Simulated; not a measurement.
# In2Ni2Rh, a composed functional: a self-consistent calculation at fixed positions

Program: an electronic-structure code (development build), plane waves with its own PAW datasets. The cell is a known structure type with other elements put in, then strained and with its atoms displaced. It was generated, and needn't be a real material.

## Input

Lengths are in Å, energies in eV and positions fractional. Keys for the starting density, mixing and convergence are left out.

```yaml
crystal:
  lattice:
    - [0.004036, 3.952329, 0.013949]
    - [4.009409, 0.004036, -0.002762]
    - [2.009901, 1.962129, -4.519203]
  atoms:
    - { symbol: In, position: [0.373203, 0.378657, 0.243598] }
    - { symbol: In, position: [0.598322, 0.594149, 0.762641] }
    - { symbol: Ni, position: [0.712647, 0.242523, 0.50994] }
    - { symbol: Ni, position: [0.250648, 0.724646, 0.492879] }
    - { symbol: Rh, position: [0.997349, 0.997554, 0.00727] }
kpoints:
  mp_grid: { grid: [5, 5, 4], shift: [0.5, 0.5, 0.5] }
magnetization:
  spin_polarized: false
scf:
  occupations: { method: fermi_dirac, width: 0.0222 }
  lower_state_search: "off"
hamiltonian:
  pseudopotentials: { kind: paw }
  xc: { exchange: r2scan, correlation: pbesol }
basis:
  ecutwfc: 500
```

## Result

- Free energy: -29359.6876 eV per cell, -5871.9375 eV per atom (its zero depends on the PAW datasets)
- Energy extrapolated to zero smearing: -29359.6854 eV per cell
- Valence electrons: 79
- k-points at the start of the run: 50
- Spin: not polarised

Electrons near each atom are the smooth valence density's integral over a sphere (radii in Å: In 1.40, Ni 1.38, Rh 1.40). The spheres may overlap, only waves up to 11 Å⁻¹ are summed, and the values aren't ionic charges.

| Atom | Electrons |
|---|---|
| In 1 | 12.36 |
| In 2 | 12.31 |
| Ni 3 | 18.25 |
| Ni 4 | 18.25 |
| Rh 5 | 16.07 |

Long-wave Fourier components of the smooth valence density, as its integral over the cell times exp(-iG·r), in electrons:

| h k l | d, Å | Re | Im |
|---|---|---|---|
| 0 0 1 | 4.525 | -16.7 | -0.37 |
| 0 1 1 | 3.668 | 3.87 | -0.86 |
| 0 1 0 | 3.664 | -2.95 | -1.16 |
| 1 0 0 | 3.631 | -4.44 | -1.40 |
| 1 0 1 | 3.612 | 2.18 | -1.00 |
| 1 1 1 | 2.817 | -1.81 | -3.50 |
| 1 -1 0 | 2.812 | -1.71 | -0.25 |
| 0 1 2 | 2.412 | 13.1 | -0.61 |
| 0 1 -1 | 2.409 | 15.6 | 1.26 |
| 1 0 -1 | 2.406 | 19.9 | 1.83 |
| 1 1 0 | 2.396 | 34.2 | 5.88 |
| 1 -1 -1 | 2.395 | 32.4 | 0.90 |
| 1 0 2 | 2.390 | 16.3 | -0.27 |
| 1 1 2 | 2.387 | 31.2 | 4.18 |

This state isn't known to be the ground state.
